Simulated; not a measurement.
# ZnSnNa2S4, r2SCAN: a self-consistent calculation at fixed positions

Program: an electronic-structure code (development build), plane waves with its own PAW datasets. The cell is a known structure type with other elements put in, at an estimated volume. It was generated, and needn't be a real material.

## Input

Lengths are in Å, energies in eV and positions fractional. Keys for the starting density, mixing and convergence are left out.

```yaml
crystal:
  lattice:
    - [4.604582, 4.673537, 0.0]
    - [4.604582, -4.673537, 0.0]
    - [4.611626, 0.0, -4.639079]
  atoms:
    - { symbol: Zn, position: [0.0054, 0.9946, 0.5] }
    - { symbol: Sn, position: [0.25505, 0.74495, 0.0] }
    - { symbol: Na, position: [0.7966, 0.2034, 0.0] }
    - { symbol: Na, position: [0.5373, 0.4627, 0.5] }
    - { symbol: S, position: [0.6156, 0.8502, 0.9741] }
    - { symbol: S, position: [0.1498, 0.3844, 0.0259] }
    - { symbol: S, position: [0.3335, 0.0803, 0.5618] }
    - { symbol: S, position: [0.9197, 0.6665, 0.4382] }
kpoints:
  mp_grid: { grid: [4, 4, 4], shift: [0.5, 0.5, 0.5] }
magnetization:
  spin_polarized: false
scf:
  occupations: { method: gaussian, width: 0.0285 }
  lower_state_search: "off"
hamiltonian:
  pseudopotentials: { kind: paw }
  xc: r2scan
basis:
  ecutwfc: 500
```

## Result

- Free energy: -15972.2533 eV per cell, -1996.5317 eV per atom (its zero depends on the PAW datasets)
- Energy extrapolated to zero smearing: -15972.2533 eV per cell
- Valence electrons: 68
- k-points at the start of the run: 20
- Spin: not polarised

Electrons near each atom are the smooth valence density's integral over a sphere (radii in Å: Zn 1.40, Sn 1.40, Na 1.40, S 1.32). The spheres may overlap, only waves up to 11 Å⁻¹ are summed, and the values aren't ionic charges.

| Atom | Electrons |
|---|---|
| Zn 1 | 11.05 |
| Sn 2 | 12.45 |
| Na 3 | 8.22 |
| Na 4 | 8.34 |
| S 5 | 5.39 |
| S 6 | 5.39 |
| S 7 | 5.39 |
| S 8 | 5.39 |

Long-wave Fourier components of the smooth valence density, as the integral over the cell of the density times exp(-iG·r), in electrons:

| h k l | d, Å | Re | Im |
|---|---|---|---|
| 1 0 1 | 5.359 | -1.90 | -7.71 |
| 0 1 1 | 5.359 | -1.90 | 7.71 |
| 0 1 0 | 5.354 | 5.64 | 4.75 |
| 1 0 0 | 5.354 | 5.64 | -4.75 |
| 1 -1 0 | 4.673 | 0.47 | 0.72 |
| 0 0 1 | 4.639 | 1.08 | 0.00 |
| 1 1 1 | 4.605 | 1.02 | 0.00 |
| 1 -1 1 | 3.292 | -28.6 | 19.9 |
| 1 -1 -1 | 3.292 | -28.6 | 19.9 |
| 2 0 1 | 3.280 | -29.9 | -3.72 |
| 0 2 1 | 3.280 | -29.9 | 3.72 |
| 1 1 2 | 3.271 | 19.9 | 0.00 |
| 1 1 0 | 3.266 | 19.9 | 0.00 |
| 1 -2 -1 | 2.813 | -7.01 | -1.39 |

This state isn't known to be the ground state.
